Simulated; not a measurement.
# Re8, a composed functional: a self-consistent calculation at fixed positions

Program: an electronic-structure code (development build), plane waves with its own PAW datasets. The cell is strained, with displaced atoms. It was generated, and needn't be a real material.

## Input

Lengths are in Å, energies in eV and positions fractional. Keys for the starting density, mixing and convergence are left out.

```yaml
crystal:
  lattice:
    - [4.101642, 2.331224, -0.048529]
    - [-2.817697, 4.806674, 0.06853]
    - [-0.066849, 0.025297, 4.484609]
  atoms:
    - { symbol: Re, position: [0.145064, 0.23003, 0.238487] }
    - { symbol: Re, position: [0.192114, 0.776942, 0.247757] }
    - { symbol: Re, position: [0.637948, 0.008617, 0.233441] }
    - { symbol: Re, position: [0.659534, 0.497711, 0.229857] }
    - { symbol: Re, position: [0.327456, 0.499649, 0.786248] }
    - { symbol: Re, position: [0.332962, 0.995535, 0.7674] }
    - { symbol: Re, position: [0.823859, 0.2823, 0.757705] }
    - { symbol: Re, position: [0.821927, 0.722718, 0.806718] }
kpoints:
  mp_grid: { grid: [4, 3, 4], shift: [0.0, 0.0, 0.5] }
magnetization:
  spin_polarized: false
scf:
  occupations: { method: cold, width: 0.043 }
  lower_state_search: "off"
hamiltonian:
  pseudopotentials: { kind: paw }
  xc: { exchange: { rpw86: 0.85, pbe: 0.15 }, correlation: vwn5 }
basis:
  ecutwfc: 420
```

## Result

- Free energy: -88149.9184 eV per cell, -11018.7398 eV per atom (its zero depends on the PAW datasets)
- Energy extrapolated to zero smearing: -88149.9183 eV per cell
- Valence electrons: 120
- k-points at the start of the run: 24
- Spin: not polarised

Electrons near each atom are the smooth valence density's integral over a sphere (radii in Å: Re 1.40). The spheres may overlap, only waves up to 11 Å⁻¹ are summed, and the values aren't ionic charges.

| Atom | Electrons |
|---|---|
| Re 1 | 14.10 |
| Re 2 | 14.17 |
| Re 3 | 14.16 |
| Re 4 | 14.22 |
| Re 5 | 14.14 |
| Re 6 | 14.10 |
| Re 7 | 14.15 |
| Re 8 | 14.21 |

Long-wave Fourier components of the smooth valence density, as its integral over the cell times exp(-iG·r), in electrons:

| h k l | d, Å | Re | Im |
|---|---|---|---|
| 0 1 0 | 5.570 | -0.99 | -0.54 |
| 1 0 0 | 4.717 | -3.50 | -0.91 |
| 0 0 1 | 4.483 | 12.0 | -0.90 |
| 1 -1 0 | 3.623 | -3.64 | -4.15 |
| 1 1 0 | 3.577 | 0.34 | -8.72 |
| 0 1 1 | 3.535 | -2.33 | -3.93 |
| 0 1 -1 | 3.451 | -1.48 | 8.30 |
| 1 0 -1 | 3.283 | 0.62 | 0.56 |
| 1 0 1 | 3.217 | -1.93 | 2.65 |
| 1 -1 -1 | 2.862 | 1.40 | 0.11 |
| 1 1 1 | 2.796 | -3.44 | -1.97 |
| 1 1 -1 | 2.795 | -0.76 | 3.45 |
| 0 2 0 | 2.785 | 1.68 | 0.97 |
| 1 -1 1 | 2.776 | 3.69 | -1.50 |

This state isn't known to be the ground state.
